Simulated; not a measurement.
# Te6Sc3, PBE with spin-orbit coupling: a self-consistent calculation at fixed positions

Program: an electronic-structure code (development build), plane waves with its own PAW datasets. The cell is a known structure type with other elements put in, then strained and with its atoms displaced. It was generated, and needn't be a real material.

## Input

Lengths are in Å, energies in eV and positions fractional. Keys for the starting density, mixing and convergence are left out.

```yaml
crystal:
  lattice:
    - [-0.001463, 3.707701, 0.00735]
    - [3.151891, -1.84157, 6.805692]
    - [6.626847, -0.01615, -6.814927]
  atoms:
    - { symbol: Te, position: [0.923329, 0.992387, 0.696753] }
    - { symbol: Te, position: [0.01782, 0.027967, 0.312499] }
    - { symbol: Sc, position: [0.647259, 0.274816, 0.275898] }
    - { symbol: Sc, position: [0.356254, 0.736122, 0.707038] }
    - { symbol: Te, position: [0.290255, 0.59474, 0.385117] }
    - { symbol: Te, position: [0.666875, 0.396255, 0.612391] }
    - { symbol: Sc, position: [0.985101, 0.995922, 0.976645] }
    - { symbol: Te, position: [0.635516, 0.31398, 0.005744] }
    - { symbol: Te, position: [0.364711, 0.715119, 0.002361] }
kpoints:
  mp_grid: { grid: [5, 3, 2], shift: [0.0, 0.5, 0.5] }
magnetization:
  noncollinear: true
  spin_orbit: true
scf:
  occupations: { method: gaussian, width: 0.1037 }
hamiltonian:
  pseudopotentials: { kind: paw_fr }
  xc: pbe
basis:
  ecutwfc: 420
```

## Result

- Free energy: -48309.6932 eV per cell, -5367.7437 eV per atom (its zero depends on the PAW datasets)
- Energy extrapolated to zero smearing: -48309.6770 eV per cell
- Valence electrons: 129
- k-points at the start of the run: 15
- Spin: spinor wavefunctions, with every site's spin moment under 0.01 μB

Electrons near each atom are the smooth valence density's integral over a sphere (radii in Å: Te 1.40, Sc 1.40). The spheres may overlap, only waves up to 11 Å⁻¹ are summed, and the values aren't ionic charges.

| Atom | Electrons |
|---|---|
| Te 1 | 14.30 |
| Te 2 | 14.16 |
| Sc 3 | 9.74 |
| Sc 4 | 9.73 |
| Te 5 | 14.11 |
| Te 6 | 14.04 |
| Sc 7 | 9.68 |
| Te 8 | 14.16 |
| Te 9 | 14.13 |

Long-wave Fourier components of the smooth valence density, as its integral over the cell times exp(-iG·r), in electrons:

| h k l | d, Å | Re | Im |
|---|---|---|---|
| 0 0 1 | 8.876 | 2.33 | 0.61 |
| 0 1 0 | 7.006 | 3.77 | -1.35 |
| 0 1 -1 | 6.811 | 19.7 | -1.94 |
| 0 1 1 | 4.737 | -1.97 | 4.05 |
| 0 1 -2 | 4.558 | -12.9 | -0.93 |
| 0 0 2 | 4.438 | 2.63 | 0.71 |
| 0 2 -1 | 3.749 | -5.61 | 2.90 |
| 1 0 0 | 3.586 | -3.68 | 3.55 |
| 1 -1 0 | 3.582 | 1.41 | 3.95 |
| 0 2 0 | 3.503 | 3.63 | 2.24 |
| 1 0 -1 | 3.439 | 1.17 | 1.94 |
| 1 -1 1 | 3.430 | -5.35 | -0.19 |
| 0 2 -2 | 3.406 | -33.7 | -1.32 |
| 0 1 2 | 3.259 | -20.2 | 4.67 |

This state isn't known to be the ground state.
